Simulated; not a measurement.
# Ag2GeZnSe4, PBE: a self-consistent calculation at fixed positions

Program: an electronic-structure code (development build), plane waves with its own PAW datasets. The cell is a known structure type with other elements put in, then strained and with its atoms displaced. It was generated, and needn't be a real material.

## Input

Lengths are in Å, energies in eV and positions fractional. Keys for the starting density, mixing and convergence are left out.

```yaml
crystal:
  lattice:
    - [0.012369, 5.813839, 0.000426]
    - [5.834405, 0.012369, -0.010422]
    - [2.933646, 2.912685, -5.759462]
  atoms:
    - { symbol: Ag, position: [0.276249, 0.735032, 0.463247] }
    - { symbol: Ag, position: [0.707727, 0.275051, 0.490604] }
    - { symbol: Ge, position: [0.558384, 0.538174, 0.975204] }
    - { symbol: Zn, position: [0.050095, 0.054938, 0.950726] }
    - { symbol: Se, position: [0.395859, 0.406007, 0.762922] }
    - { symbol: Se, position: [0.619373, 0.093317, 0.210862] }
    - { symbol: Se, position: [0.844254, 0.84268, 0.751081] }
    - { symbol: Se, position: [0.138272, 0.650258, 0.246609] }
kpoints:
  mp_grid: { grid: [4, 4, 3], shift: [0.0, 0.0, 0.0] }
magnetization:
  spin_polarized: false
scf:
  occupations: { method: fermi_dirac, width: 0.0274 }
  lower_state_search: "off"
hamiltonian:
  pseudopotentials: { kind: paw }
  xc: pbe
basis:
  ecutwfc: 420
```

## Result

- Free energy: -44670.9201 eV per cell, -5583.8650 eV per atom (its zero depends on the PAW datasets)
- Energy extrapolated to zero smearing: -44670.9201 eV per cell
- Valence electrons: 128
- k-points at the start of the run: 26
- Spin: not polarised

Electrons near each atom are the smooth valence density's integral over a sphere (radii in Å: Ag 1.40, Ge 1.40, Zn 1.40, Se 1.40). The spheres may overlap, only waves up to 11 Å⁻¹ are summed, and the values aren't ionic charges.

| Atom | Electrons |
|---|---|
| Ag 1 | 18.43 |
| Ag 2 | 18.05 |
| Ge 3 | 13.36 |
| Zn 4 | 11.15 |
| Se 5 | 15.23 |
| Se 6 | 15.15 |
| Se 7 | 15.40 |
| Se 8 | 15.20 |

Long-wave Fourier components of the smooth valence density, as its integral over the cell times exp(-iG·r), in electrons:

| h k l | d, Å | Re | Im |
|---|---|---|---|
| 0 0 1 | 5.754 | -5.80 | 0.62 |
| 0 1 1 | 5.211 | 6.92 | -7.68 |
| 0 1 0 | 5.196 | -6.48 | 6.86 |
| 1 0 0 | 5.190 | -12.7 | 2.70 |
| 1 0 1 | 5.189 | -4.83 | 2.31 |
| 1 1 1 | 4.127 | -10.6 | -9.81 |
| 1 -1 0 | 4.109 | -7.63 | -1.62 |
| 1 1 2 | 3.357 | 48.7 | -36.3 |
| 1 1 0 | 3.350 | 41.6 | 33.7 |
| 1 -1 -1 | 3.348 | 40.6 | -52.2 |
| 1 -1 1 | 3.340 | 42.4 | 55.5 |
| 0 1 2 | 3.211 | -9.30 | -12.9 |
| 1 0 -1 | 3.202 | 7.54 | 2.26 |
| 1 0 2 | 3.202 | 4.11 | 4.25 |

This state isn't known to be the ground state.
